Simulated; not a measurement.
# WCu2Bi4, a composed functional: a self-consistent calculation at fixed positions

Program: an electronic-structure code (development build), plane waves with its own PAW datasets. The cell is a known structure type with other elements put in, at an estimated volume. It was generated, and needn't be a real material.

## Input

Lengths are in Å, energies in eV and positions fractional. Keys for the starting density, mixing and convergence are left out.

```yaml
crystal:
  lattice:
    - [0.0, 6.018141, 0.0]
    - [6.018141, 0.0, 0.0]
    - [3.00907, 3.00907, -5.565001]
  atoms:
    - { symbol: W, position: [0.0, 0.0, 0.0] }
    - { symbol: Cu, position: [0.0, 0.5, 0.0] }
    - { symbol: Cu, position: [0.5, 0.0, 0.0] }
    - { symbol: Bi, position: [0.357, 0.357, 0.7622] }
    - { symbol: Bi, position: [0.643, 0.1192, 0.2378] }
    - { symbol: Bi, position: [0.8808, 0.8808, 0.7622] }
    - { symbol: Bi, position: [0.1192, 0.643, 0.2378] }
kpoints:
  mp_grid: { grid: [4, 4, 3], shift: [0.5, 0.5, 0.0] }
magnetization:
  spin_polarized: false
scf:
  occupations: { method: fermi_dirac }
  lower_state_search: "off"
hamiltonian:
  pseudopotentials: { kind: paw }
  xc: { exchange: rpw86, correlation: lda }
basis:
  ecutwfc: 420
```

## Result

- Free energy: -74229.0470 eV per cell, -10604.1496 eV per atom (its zero depends on the PAW datasets)
- Energy extrapolated to zero smearing: -74228.9921 eV per cell
- Valence electrons: 112
- k-points at the start of the run: 16
- Spin: not polarised

Electrons near each atom are the smooth valence density's integral over a sphere (radii in Å: W 1.40, Cu 1.40, Bi 1.40). The spheres may overlap, only waves up to 11 Å⁻¹ are summed, and the values aren't ionic charges.

| Atom | Electrons |
|---|---|
| W 1 | 13.20 |
| Cu 2 | 18.92 |
| Cu 3 | 18.92 |
| Bi 4 | 13.20 |
| Bi 5 | 13.20 |
| Bi 6 | 13.20 |
| Bi 7 | 13.20 |

Long-wave Fourier components of the smooth valence density, as its integral over the cell times exp(-iG·r), in electrons:

| h k l | d, Å | Re | Im |
|---|---|---|---|
| 0 0 1 | 5.565 | 50.0 | 0.00 |
| 0 1 0 | 5.294 | 13.8 | 0.00 |
| 0 1 1 | 5.294 | 13.8 | 0.00 |
| 1 0 0 | 5.294 | 13.8 | 0.00 |
| 1 0 1 | 5.294 | 13.8 | 0.00 |
| 1 1 1 | 4.255 | -22.5 | 0.00 |
| 1 -1 0 | 4.255 | -22.5 | 0.00 |
| 1 1 0 | 3.380 | -22.2 | 35.3 |
| 1 1 2 | 3.380 | -22.2 | -35.3 |
| 1 -1 1 | 3.380 | -22.2 | 35.3 |
| 1 -1 -1 | 3.380 | -22.2 | -35.3 |
| 0 1 2 | 3.158 | 6.47 | 0.00 |
| 0 1 -1 | 3.158 | 6.47 | 0.00 |
| 1 0 2 | 3.158 | 6.47 | 0.00 |

This state isn't known to be the ground state.
